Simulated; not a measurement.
# Bi2O8PbNb2, PBE: a self-consistent calculation at fixed positions

Program: an electronic-structure code (development build), plane waves with its own PAW datasets. The cell is a crystal's, with a point defect. It was generated, and needn't be a real material.

## Input

Lengths are in Å, energies in eV and positions fractional. Keys for the starting density, mixing and convergence are left out.

```yaml
crystal:
  lattice:
    - [-2.785043, 2.791611, -0.01152]
    - [2.80372, -0.034805, 12.917272]
    - [2.798261, 2.804802, -0.006328]
  atoms:
    - { symbol: Bi, position: [0.225801, 0.40006, 0.845678] }
    - { symbol: Bi, position: [0.817607, 0.612447, 0.211569] }
    - { symbol: O, position: [0.275516, 0.511251, 0.266446] }
    - { symbol: Pb, position: [0.01257, 0.017089, 0.944264] }
    - { symbol: O, position: [0.10498, 0.173361, 0.445861] }
    - { symbol: O, position: [0.395103, 0.835618, 0.094746] }
    - { symbol: Nb, position: [0.421959, 0.82319, 0.599073] }
    - { symbol: Nb, position: [0.616878, 0.186838, 0.424085] }
    - { symbol: O, position: [0.294723, 0.648794, 0.715105] }
    - { symbol: O, position: [0.654914, 0.341435, 0.30051] }
    - { symbol: O, position: [0.949608, 0.827046, 0.574388] }
    - { symbol: O, position: [0.575904, 0.166141, 0.919198] }
    - { symbol: O, position: [0.729924, 0.505185, 0.721005] }
kpoints:
  mp_grid: { grid: [5, 2, 5], shift: [0.5, 0.0, 0.0] }
magnetization:
  spin_polarized: false
scf:
  occupations: { method: fermi_dirac }
  lower_state_search: "off"
hamiltonian:
  pseudopotentials: { kind: paw }
  xc: pbe
basis:
  ecutwfc: 420
```

## Result

- Free energy: -50344.2838 eV per cell, -3872.6372 eV per atom (its zero depends on the PAW datasets)
- Energy extrapolated to zero smearing: -50344.2549 eV per cell
- Valence electrons: 118
- k-points at the start of the run: 26
- Spin: not polarised

Electrons near each atom are the smooth valence density's integral over a sphere (radii in Å: Bi 1.40, O 0.95, Pb 1.40, Nb 1.40). The spheres may overlap, only waves up to 11 Å⁻¹ are summed, and the values aren't ionic charges.

| Atom | Electrons |
|---|---|
| Bi 1 | 12.52 |
| Bi 2 | 12.51 |
| O 3 | 5.57 |
| Pb 4 | 11.81 |
| O 5 | 5.74 |
| O 6 | 5.71 |
| Nb 7 | 11.68 |
| Nb 8 | 11.81 |
| O 9 | 5.47 |
| O 10 | 5.56 |
| O 11 | 5.74 |
| O 12 | 5.73 |
| O 13 | 5.58 |

Long-wave Fourier components of the smooth valence density, as its integral over the cell times exp(-iG·r), in electrons:

| h k l | d, Å | Re | Im |
|---|---|---|---|
| 0 1 0 | 12.915 | -6.00 | -0.48 |
| 0 2 0 | 6.457 | -1.35 | -3.45 |
| 0 3 0 | 4.305 | -20.1 | 0.24 |
| 0 0 1 | 3.918 | -2.51 | 3.12 |
| 0 1 1 | 3.914 | -3.98 | 2.83 |
| 1 -1 0 | 3.901 | -2.57 | -2.06 |
| 1 0 0 | 3.895 | -4.26 | -2.81 |
| 0 1 -1 | 3.603 | 3.10 | -5.42 |
| 0 2 1 | 3.595 | 7.53 | 4.66 |
| 1 -2 0 | 3.593 | 1.29 | 2.99 |
| 1 1 0 | 3.577 | 8.05 | 2.36 |
| 0 4 0 | 3.229 | -15.5 | -3.34 |
| 0 2 -1 | 3.149 | 27.2 | -2.90 |
| 1 -3 0 | 3.143 | 30.9 | 3.26 |

This state isn't known to be the ground state.
